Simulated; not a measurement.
# FeBr2, PBE +U: a self-consistent calculation at fixed positions

Program: an electronic-structure code (development build), plane waves with its own PAW datasets. The cell is a known structure type with other elements put in, at an estimated volume. It was generated, and needn't be a real material.

## Input

Lengths are in Å, energies in eV and positions fractional. Keys for the starting density, mixing and convergence are left out.

```yaml
crystal:
  lattice:
    - [1.855764, 3.214275, 0.0]
    - [-1.855764, 3.214275, 0.0]
    - [0.0, 0.0, 6.201192]
  atoms:
    - { symbol: Fe, position: [0.0, 0.0, 0.0] }
    - { symbol: Br, position: [0.33333, 0.33334, 0.25] }
    - { symbol: Br, position: [0.66667, 0.66666, 0.75] }
kpoints:
  mp_grid: { grid: [6, 6, 3], shift: [0.0, 0.0, 0.5] }
magnetization:
  spin_polarized: false
scf:
  occupations: { method: fermi_dirac }
  lower_state_search: "off"
hamiltonian:
  pseudopotentials: { kind: paw }
  xc: pbe
  hubbard:
    projectors: all-electron-ortho-atomic
    sites: [{ species: Fe, l: d, u_eff: 1.1 }]
basis:
  ecutwfc: 420
```

## Result

- Free energy: -10046.2884 eV per cell, -3348.7628 eV per atom (its zero depends on the PAW datasets)
- Energy extrapolated to zero smearing: -10046.2856 eV per cell
- Valence electrons: 30
- k-points at the start of the run: 17
- Spin: not polarised

Electrons near each atom are the smooth valence density's integral over a sphere (radii in Å: Fe 1.40, Br 1.40). The spheres may overlap, only waves up to 11 Å⁻¹ are summed, and the values aren't ionic charges.

| Atom | Electrons |
|---|---|
| Fe 1 | 15.19 |
| Br 2 | 6.03 |
| Br 3 | 6.03 |

Eigenvalues of the Hubbard occupation matrices (for one spin):

- Fe 1 3d: 0.22 0.22 0.98 0.98 0.98

Long-wave Fourier components of the smooth valence density, as its integral over the cell times exp(-iG·r), in electrons:

| h k l | d, Å | Re | Im |
|---|---|---|---|
| 0 0 1 | 6.201 | 14.6 | 0.00 |
| 0 1 0 | 3.214 | 8.63 | 0.00 |
| 1 0 0 | 3.214 | 8.63 | 0.00 |
| 1 1 0 | 3.214 | 8.63 | 0.00 |
| 0 0 2 | 3.101 | 5.62 | 0.00 |
| 0 1 1 | 2.854 | 6.61 | 0.00 |
| 0 1 -1 | 2.854 | 15.5 | 0.00 |
| 1 0 1 | 2.854 | 6.61 | 0.00 |
| 1 0 -1 | 2.854 | 15.5 | 0.00 |
| 1 1 1 | 2.854 | 15.5 | 0.00 |
| 1 1 -1 | 2.854 | 6.61 | 0.00 |
| 0 1 2 | 2.232 | 10.6 | 0.00 |
| 0 1 -2 | 2.232 | 10.5 | 0.00 |
| 1 0 2 | 2.232 | 10.6 | 0.00 |

This state isn't known to be the ground state.
